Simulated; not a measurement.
# NiBaTb2F5, r2SCAN: a self-consistent calculation at fixed positions

Program: an electronic-structure code (development build), plane waves with its own PAW datasets. The cell is a known structure type with other elements put in, at an estimated volume. It was generated, and needn't be a real material.

## Input

Lengths are in Å, energies in eV and positions fractional. Keys for the starting density, mixing and convergence are left out.

```yaml
crystal:
  lattice:
    - [0.0, 5.984025, 0.0]
    - [3.903029, 0.0, 0.0]
    - [1.951514, 2.992012, -5.884463]
  atoms:
    - { symbol: Ni, position: [0.5, 0.5, 0.0] }
    - { symbol: Ba, position: [0.0, 0.0, 0.0] }
    - { symbol: Tb, position: [0.7028, 0.2028, 0.5944] }
    - { symbol: Tb, position: [0.2972, 0.7972, 0.4056] }
    - { symbol: F, position: [0.086, 0.325, 0.35] }
    - { symbol: F, position: [0.564, 0.325, 0.35] }
    - { symbol: F, position: [0.914, 0.675, 0.65] }
    - { symbol: F, position: [0.436, 0.675, 0.65] }
    - { symbol: F, position: [0.5, 0.0, 0.0] }
kpoints:
  mp_grid: { grid: [4, 5, 3], shift: [0.5, 0.5, 0.5] }
magnetization:
  spin_polarized: false
scf:
  occupations: { method: fermi_dirac }
  lower_state_search: standard
hamiltonian:
  pseudopotentials: { kind: paw }
  xc: r2scan
basis:
  ecutwfc: 500
```

## Result

- Free energy: -35770.1472 eV per cell, -3974.4608 eV per atom (its zero depends on the PAW datasets)
- Energy extrapolated to zero smearing: -35769.9798 eV per cell
- Valence electrons: 101
- k-points at the start of the run: 30
- Spin: not polarised

Electrons near each atom are the smooth valence density's integral over a sphere (radii in Å: Ni 1.38, Ba 1.40, Tb 1.40, F 0.96). The spheres may overlap, only waves up to 11 Å⁻¹ are summed, and the values aren't ionic charges.

| Atom | Electrons |
|---|---|
| Ni 1 | 17.75 |
| Ba 2 | 7.42 |
| Tb 3 | 17.09 |
| Tb 4 | 17.09 |
| F 5 | 6.79 |
| F 6 | 6.79 |
| F 7 | 6.79 |
| F 8 | 6.79 |
| F 9 | 6.79 |

Long-wave Fourier components of the smooth valence density, as its integral over the cell times exp(-iG·r), in electrons:

| h k l | d, Å | Re | Im |
|---|---|---|---|
| 0 0 1 | 5.885 | -12.0 | 0.00 |
| 1 0 0 | 5.334 | -26.0 | 0.00 |
| 1 0 1 | 5.334 | -26.0 | 0.00 |
| 0 1 0 | 3.705 | -7.49 | 0.00 |
| 0 1 1 | 3.705 | -7.49 | 0.00 |
| 1 0 2 | 3.281 | 4.98 | 0.00 |
| 1 0 -1 | 3.281 | 4.98 | 0.00 |
| 1 1 1 | 3.269 | -10.6 | 0.00 |
| 1 -1 0 | 3.269 | -10.6 | 0.00 |
| 2 0 1 | 2.992 | 24.2 | 0.00 |
| 0 0 2 | 2.942 | 24.2 | 0.00 |
| 1 1 0 | 2.858 | 29.1 | 0.00 |
| 1 1 2 | 2.858 | 29.1 | 0.00 |
| 1 -1 1 | 2.858 | 29.1 | 0.00 |

This state isn't known to be the ground state.
